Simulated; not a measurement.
# Mn2DySi2, PBE: a self-consistent calculation at fixed positions

Program: an electronic-structure code (development build), plane waves with its own PAW datasets. The cell matches entry 1541355 of the Crystallography Open Database, at 1.019 times its volume per atom.

## Input

Lengths are in Å, energies in eV and positions fractional. Keys for the starting density, mixing and convergence are left out.

```yaml
crystal:
  lattice:
    - [0.0, 3.940718, 0.0]
    - [3.940718, 0.0, 0.0]
    - [1.970359, 1.970359, -5.252949]
  atoms:
    - { symbol: Mn, position: [0.75, 0.25, 0.5] }
    - { symbol: Mn, position: [0.25, 0.75, 0.5] }
    - { symbol: Dy, position: [0.0, 0.0, 0.0] }
    - { symbol: Si, position: [0.375, 0.375, 0.25] }
    - { symbol: Si, position: [0.625, 0.625, 0.75] }
kpoints:
  mp_grid: { grid: [5, 5, 4], shift: [0.5, 0.5, 0.5] }
magnetization:
  spin_polarized: false
scf:
  occupations: { method: fermi_dirac }
  lower_state_search: "off"
hamiltonian:
  pseudopotentials: { kind: paw }
  xc: pbe
basis:
  ecutwfc: 420
```

## Result

- Free energy: -19673.3909 eV per cell, -3934.6782 eV per atom (its zero depends on the PAW datasets)
- Energy extrapolated to zero smearing: -19672.9070 eV per cell
- Valence electrons: 58
- k-points at the start of the run: 30
- Spin: not polarised

Electrons near each atom are the smooth valence density's integral over a sphere (radii in Å: Mn 1.40, Dy 1.40, Si 1.40). The spheres may overlap, only waves up to 11 Å⁻¹ are summed, and the values aren't ionic charges.

| Atom | Electrons |
|---|---|
| Mn 1 | 14.80 |
| Mn 2 | 14.80 |
| Dy 3 | 17.88 |
| Si 4 | 3.73 |
| Si 5 | 3.73 |

Long-wave Fourier components of the smooth valence density, as its integral over the cell times exp(-iG·r), in electrons:

| h k l | d, Å | Re | Im |
|---|---|---|---|
| 0 0 1 | 5.253 | -9.66 | 0.00 |
| 0 1 0 | 3.690 | 12.0 | 0.00 |
| 1 0 0 | 3.690 | 12.0 | 0.00 |
| 0 1 1 | 3.690 | 12.0 | 0.00 |
| 1 0 1 | 3.690 | 12.0 | 0.00 |
| 1 1 1 | 2.787 | -6.14 | 0.00 |
| 1 -1 0 | 2.787 | -6.14 | 0.00 |
| 0 0 2 | 2.627 | 28.9 | 0.00 |
| 0 1 -1 | 2.618 | 12.4 | 0.00 |
| 1 0 -1 | 2.618 | 12.4 | 0.00 |
| 0 1 2 | 2.618 | 12.4 | 0.00 |
| 1 0 2 | 2.618 | 12.4 | 0.00 |
| 1 1 0 | 2.462 | 28.8 | 0.00 |
| 1 1 2 | 2.462 | 28.8 | 0.00 |

This state isn't known to be the ground state.
